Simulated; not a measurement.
# Au6Mo2, PBE with spin-orbit coupling: a self-consistent calculation at fixed positions

Program: an electronic-structure code (development build), plane waves with its own PAW datasets. The cell is a known structure type with other elements put in, at an estimated volume. It was generated, and needn't be a real material.

## Input

Lengths are in Å, energies in eV and positions fractional. Keys for the starting density, mixing and convergence are left out.

```yaml
crystal:
  lattice:
    - [5.811716, 0.0, 0.0]
    - [0.0, 4.852278, 0.0]
    - [0.0, 0.0, 5.104761]
  atoms:
    - { symbol: Au, position: [0.25, 0.0, 0.157] }
    - { symbol: Au, position: [0.75, 0.0, 0.157] }
    - { symbol: Au, position: [0.75, 0.5, 0.843] }
    - { symbol: Au, position: [0.25, 0.5, 0.843] }
    - { symbol: Au, position: [0.0, 0.5, 0.343] }
    - { symbol: Au, position: [0.5, 0.0, 0.657] }
    - { symbol: Mo, position: [0.0, 0.0, 0.657] }
    - { symbol: Mo, position: [0.5, 0.5, 0.343] }
kpoints:
  mp_grid: { grid: [3, 4, 4], shift: [0.0, 0.5, 0.5] }
magnetization:
  noncollinear: true
  spin_orbit: true
scf:
  occupations: { method: gaussian, width: 0.0203 }
hamiltonian:
  pseudopotentials: { kind: paw_fr }
  xc: pbe
basis:
  ecutwfc: 420
```

## Result

- Free energy: -89032.3768 eV per cell, -11129.0471 eV per atom (its zero depends on the PAW datasets)
- Energy extrapolated to zero smearing: -89032.3733 eV per cell
- Valence electrons: 142
- k-points at the start of the run: 8
- Spin: spinor wavefunctions, with every site's spin moment under 0.01 μB

Electrons near each atom are the smooth valence density's integral over a sphere (radii in Å: Au 1.40, Mo 1.40). The spheres may overlap, only waves up to 11 Å⁻¹ are summed, and the values aren't ionic charges.

| Atom | Electrons |
|---|---|
| Au 1 | 17.84 |
| Au 2 | 17.84 |
| Au 3 | 17.84 |
| Au 4 | 17.84 |
| Au 5 | 17.85 |
| Au 6 | 17.85 |
| Mo 7 | 12.28 |
| Mo 8 | 12.28 |

Long-wave Fourier components of the smooth valence density, as its integral over the cell times exp(-iG·r), in electrons:

| h k l | d, Å | Re | Im |
|---|---|---|---|
| 0 0 1 | 5.105 | 5.20 | 0.00 |
| 1 0 1 | 3.835 | 0.00 | -7.51 |
| 1 0 -1 | 3.835 | 0.00 | 7.51 |
| 1 1 0 | 3.725 | -8.90 | 0.00 |
| 1 -1 0 | 3.725 | -8.90 | 0.00 |
| 0 1 1 | 3.517 | 0.00 | -7.28 |
| 0 1 -1 | 3.517 | 0.00 | 7.28 |
| 1 1 1 | 3.009 | 4.48 | 0.00 |
| 1 1 -1 | 3.009 | 4.48 | 0.00 |
| 1 -1 1 | 3.009 | 4.48 | 0.00 |
| 1 -1 -1 | 3.009 | 4.48 | 0.00 |
| 2 0 0 | 2.906 | -8.07 | 0.00 |
| 0 0 2 | 2.552 | -28.1 | 0.00 |
| 2 0 1 | 2.525 | -39.1 | 0.00 |

A later search on this cell and these settings reached a state 21 meV per atom lower, so the state above isn't the ground state.
